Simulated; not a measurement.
# Si2ThMn2, PBE +U: a self-consistent calculation at fixed positions

Program: an electronic-structure code (development build), plane waves with its own PAW datasets. The cell is strained, with displaced atoms. It was generated, and needn't be a real material.

## Input

Lengths are in Å, energies in eV and positions fractional. Keys for the starting density, mixing and convergence are left out.

```yaml
crystal:
  lattice:
    - [-0.013366, 4.018815, -0.027184]
    - [3.946346, -0.013366, -0.040718]
    - [2.019679, 2.038235, -5.244074]
  atoms:
    - { symbol: Si, position: [0.37206, 0.415002, 0.274661] }
    - { symbol: Si, position: [0.619829, 0.65636, 0.739449] }
    - { symbol: Th, position: [0.020765, 0.935135, 0.99371] }
    - { symbol: Mn, position: [0.73075, 0.275722, 0.517581] }
    - { symbol: Mn, position: [0.287291, 0.825058, 0.464066] }
kpoints:
  mp_grid: { grid: [5, 5, 4], shift: [0.5, 0.0, 0.5] }
magnetization:
  spin_polarized: false
scf:
  occupations: { method: fermi_dirac }
  lower_state_search: "off"
hamiltonian:
  pseudopotentials: { kind: paw }
  xc: pbe
  hubbard:
    projectors: all-electron-ortho-atomic
    sites: [{ species: Mn, l: d, u_eff: 3.08 }]
basis:
  ecutwfc: 420
```

## Result

- Free energy: -22297.4367 eV per cell, -4459.4873 eV per atom (its zero depends on the PAW datasets)
- Energy extrapolated to zero smearing: -22297.3621 eV per cell
- Valence electrons: 50
- k-points at the start of the run: 50
- Spin: not polarised

Electrons near each atom are the smooth valence density's integral over a sphere (radii in Å: Si 1.40, Th 1.40, Mn 1.40). The spheres may overlap, only waves up to 11 Å⁻¹ are summed, and the values aren't ionic charges.

| Atom | Electrons |
|---|---|
| Si 1 | 4.04 |
| Si 2 | 3.83 |
| Th 3 | 8.62 |
| Mn 4 | 14.99 |
| Mn 5 | 15.01 |

Eigenvalues of the Hubbard occupation matrices (for one spin):

- Mn 4 3d: 0.42 0.49 0.56 0.75 0.82
- Mn 5 3d: 0.34 0.52 0.60 0.75 0.83

Long-wave Fourier components of the smooth valence density, as its integral over the cell times exp(-iG·r), in electrons:

| h k l | d, Å | Re | Im |
|---|---|---|---|
| 0 0 1 | 5.209 | -18.6 | -1.16 |
| 1 0 1 | 3.767 | 3.57 | -0.49 |
| 1 0 0 | 3.732 | -1.24 | -0.58 |
| 0 1 1 | 3.715 | 3.24 | 2.98 |
| 0 1 0 | 3.665 | 5.96 | 1.65 |
| 1 -1 0 | 2.825 | -14.8 | -6.42 |
| 1 1 1 | 2.806 | -13.9 | 6.73 |
| 1 0 2 | 2.645 | 7.07 | -0.05 |
| 0 1 2 | 2.634 | 0.27 | 1.63 |
| 1 0 -1 | 2.610 | 10.2 | -1.11 |
| 0 0 2 | 2.604 | 19.0 | 2.42 |
| 0 1 -1 | 2.581 | -2.11 | 2.97 |
| 1 1 2 | 2.495 | 19.6 | -3.75 |
| 1 -1 -1 | 2.489 | 19.4 | 2.32 |

This state isn't known to be the ground state.
